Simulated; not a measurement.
# Pt2Si2Nd, PBE +U: a self-consistent calculation at fixed positions

Program: an electronic-structure code (development build), plane waves with its own PAW datasets. The cell is strained, with displaced atoms. It was generated, and needn't be a real material.

## Input

Lengths are in Å, energies in eV and positions fractional. Keys for the starting density, mixing and convergence are left out.

```yaml
crystal:
  lattice:
    - [0.024164, 4.372649, 0.049396]
    - [4.266527, 0.024164, 0.022682]
    - [2.119141, 2.14134, -4.978311]
  atoms:
    - { symbol: Pt, position: [0.727256, 0.266563, 0.439531] }
    - { symbol: Pt, position: [0.273162, 0.807179, 0.491188] }
    - { symbol: Si, position: [0.360267, 0.301258, 0.25541] }
    - { symbol: Si, position: [0.610703, 0.6236, 0.769914] }
    - { symbol: Nd, position: [0.985301, 0.028958, 0.021514] }
kpoints:
  mp_grid: { grid: [5, 5, 4], shift: [0.5, 0.5, 0.0] }
magnetization:
  spin_polarized: true
scf:
  occupations: { method: fermi_dirac }
hamiltonian:
  pseudopotentials: { kind: paw }
  xc: pbe
  hubbard:
    projectors: all-electron-ortho-atomic
    sites: [{ species: Nd, l: f, u_eff: 3.85 }]
basis:
  ecutwfc: 420
```

## Result

- Free energy: -33650.7411 eV per cell, -6730.1482 eV per atom (its zero depends on the PAW datasets)
- Energy extrapolated to zero smearing: -33650.7029 eV per cell
- Valence electrons: 58
- k-points at the start of the run: 51
- Spin: collinear
- Total spin moment of the cell: about 3.1 μB

Electrons near each atom are the smooth valence density's integral over a sphere (radii in Å: Pt 1.40, Si 1.40, Nd 1.40). The spheres may overlap, only waves up to 11 Å⁻¹ are summed, and the values aren't ionic charges. The spin moments are the program's own, from other spheres that don't overlap.

| Atom | Electrons | Spin moment, μB |
|---|---|---|
| Pt 1 | 17.24 | 0.00 |
| Pt 2 | 17.37 | 0.00 |
| Si 3 | 4.69 | 0.00 |
| Si 4 | 3.38 | -0.01 |
| Nd 5 | 11.49 | 3.00 |

Eigenvalues of the Hubbard occupation matrices (spin up; spin down):

- Nd 5 4f: 0.01 0.01 0.02 0.03 1.00 1.00 1.00; 0.00 0.01 0.01 0.01 0.01 0.01 0.01

Long-wave Fourier components of the smooth valence density, as its integral over the cell times exp(-iG·r), in electrons:

| h k l | d, Å | Re | Im |
|---|---|---|---|
| 0 0 1 | 5.013 | -18.2 | -7.80 |
| 1 0 0 | 4.041 | 2.09 | 0.57 |
| 1 0 1 | 3.974 | 13.7 | 1.33 |
| 0 1 0 | 3.940 | 9.85 | -2.84 |
| 0 1 1 | 3.911 | -2.75 | -3.12 |
| 1 1 1 | 3.070 | -11.5 | -0.58 |
| 1 -1 0 | 3.037 | -13.0 | -3.68 |
| 1 0 -1 | 2.684 | 6.01 | 1.50 |
| 1 1 0 | 2.646 | 22.9 | -4.88 |
| 0 1 -1 | 2.644 | 7.03 | -0.16 |
| 1 0 2 | 2.627 | -1.64 | -4.69 |
| 0 1 2 | 2.618 | 13.4 | -0.56 |
| 1 -1 -1 | 2.607 | 23.7 | 2.37 |
| 1 1 2 | 2.591 | 20.3 | 1.29 |

This state isn't known to be the ground state. An open f shell has many self-consistent states, and a run often ends in a higher one.
